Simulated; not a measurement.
# PdPtF6, a composed functional: a self-consistent calculation at fixed positions

Program: an electronic-structure code (development build), plane waves with its own PAW datasets. The cell is strained, with displaced atoms. It was generated, and needn't be a real material.

## Input

Lengths are in Å, energies in eV and positions fractional. Keys for the starting density, mixing and convergence are left out.

```yaml
crystal:
  lattice:
    - [5.109179, -0.00529, 0.003832]
    - [-2.559171, 4.401107, -0.028419]
    - [0.006684, -2.961292, 4.843158]
  atoms:
    - { symbol: Pd, position: [0.035525, 0.045811, 0.053783] }
    - { symbol: Pt, position: [0.461714, 0.038154, 0.472859] }
    - { symbol: F, position: [0.239592, 0.148408, 0.726838] }
    - { symbol: F, position: [0.556798, 0.831626, 0.731636] }
    - { symbol: F, position: [0.874168, 0.448794, 0.748608] }
    - { symbol: F, position: [0.734594, 0.827722, 0.29545] }
    - { symbol: F, position: [0.444609, 0.168548, 0.296989] }
    - { symbol: F, position: [0.109782, 0.528625, 0.286962] }
kpoints:
  mp_grid: { grid: [4, 5, 4], shift: [0.5, 0.5, 0.5] }
magnetization:
  spin_polarized: false
scf:
  occupations: { method: cold, width: 0.0489 }
  lower_state_search: "off"
hamiltonian:
  pseudopotentials: { kind: paw }
  xc: { exchange: { pbe: 0.38, b88: 0.62 }, correlation: lyp }
basis:
  ecutwfc: 420
```

## Result

- Free energy: -24360.8983 eV per cell, -3045.1123 eV per atom (its zero depends on the PAW datasets)
- Energy extrapolated to zero smearing: -24360.8994 eV per cell
- Valence electrons: 78
- k-points at the start of the run: 40
- Spin: not polarised

Electrons near each atom are the smooth valence density's integral over a sphere (radii in Å: Pd 1.40, Pt 1.40, F 0.96). The spheres may overlap, only waves up to 11 Å⁻¹ are summed, and the values aren't ionic charges.

| Atom | Electrons |
|---|---|
| Pd 1 | 16.92 |
| Pt 2 | 19.14 |
| F 3 | 6.70 |
| F 4 | 6.61 |
| F 5 | 6.66 |
| F 6 | 6.62 |
| F 7 | 7.51 |
| F 8 | 6.72 |

Long-wave Fourier components of the smooth valence density, as the integral over the cell of the density times exp(-iG·r), in electrons:

| h k l | d, Å | Re | Im |
|---|---|---|---|
| 0 0 1 | 4.825 | -6.82 | -6.46 |
| 0 1 -1 | 4.222 | -2.05 | 4.73 |
| 1 -1 0 | 4.220 | -0.23 | -4.69 |
| 1 0 0 | 4.216 | -1.88 | -5.63 |
| 1 -1 1 | 3.786 | 22.7 | 3.67 |
| 1 0 -1 | 3.776 | 27.2 | 2.44 |
| 0 1 0 | 3.739 | 25.3 | -6.85 |
| 0 1 -2 | 2.811 | 19.0 | -0.18 |
| 1 0 1 | 2.792 | 19.0 | -1.18 |
| 1 -1 -1 | 2.791 | 18.6 | 7.26 |
| 2 -1 0 | 2.555 | 6.03 | 3.75 |
| 1 -2 1 | 2.545 | -1.00 | 9.34 |
| 1 1 -1 | 2.541 | 3.69 | -6.13 |
| 1 -1 2 | 2.430 | 4.61 | -13.3 |

This state isn't known to be the ground state.
